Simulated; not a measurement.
# LiRe, B3LYP5: a self-consistent calculation at fixed positions

Program: an electronic-structure code (development build), plane waves with its own PAW datasets. The system is an isolated atom, molecule or cluster in a periodic box.

## Input

Lengths are in Å, energies in eV and positions fractional. Keys for the starting density, mixing and convergence are left out.

```yaml
crystal:
  lattice:
    - [12.348352, 0.0, 0.0]
    - [0.0, 11.969655, 0.0]
    - [0.0, 0.0, 13.342246]
  atoms:
    - { symbol: Li, position: [0.568821514, 0.429792941, 0.382234814], spin: 1.0 }
    - { symbol: Re, position: [0.431178486, 0.570207059, 0.617765186], spin: -5.0 }
kpoints:
  mp_grid: { grid: [1, 1, 1], shift: [0, 0, 0] }
magnetization:
  spin_polarized: true
scf:
  occupations: { method: gaussian, width: 0.0965 }
hamiltonian:
  pseudopotentials: { kind: paw }
  xc: b3lyp5
basis:
  ecutwfc: 420
```

## Result

- Free energy: -11069.9104 eV per cell, -5534.9552 eV per atom (its zero depends on the PAW datasets)
- Valence electrons: 18
- k-points at the start of the run: 1
- Spin: collinear
- Total spin moment of the cell: about -4.0 μB

Electrons near each atom are the smooth valence density's integral over a sphere (radii in Å: Li 1.40, Re 1.40). The spheres may overlap, only waves up to 11 Å⁻¹ are summed, and the values aren't ionic charges. The spin moments are the program's own, from other spheres that don't overlap.

| Atom | Electrons | Spin moment, μB |
|---|---|---|
| Li 1 | 2.21 | 0.41 |
| Re 2 | 12.95 | -4.62 |

Long-wave Fourier components of the smooth valence density, as its integral over the cell times exp(-iG·r), in electrons:

| h k l | d, Å | Re | Im |
|---|---|---|---|
| 0 0 1 | 13.342 | -12.8 | 7.96 |
| 1 0 0 | 12.348 | -15.6 | -4.92 |
| 0 1 0 | 11.970 | -15.5 | 5.00 |
| 1 0 1 | 9.063 | 15.7 | -3.42 |
| 1 0 -1 | 9.063 | 6.46 | 10.4 |
| 0 1 1 | 8.910 | 6.31 | -10.5 |
| 0 1 -1 | 8.910 | 15.7 | 3.32 |
| 1 1 0 | 8.595 | 16.4 | -0.10 |
| 1 -1 0 | 8.595 | 10.5 | 8.60 |
| 1 1 1 | 7.225 | -11.6 | 7.37 |
| 1 1 -1 | 7.225 | -11.8 | -7.23 |
| 1 -1 1 | 7.225 | -15.6 | -1.44 |
| 1 -1 -1 | 7.225 | 0.59 | -10.8 |
| 0 0 2 | 6.671 | 1.48 | -10.6 |

This state isn't known to be the ground state.
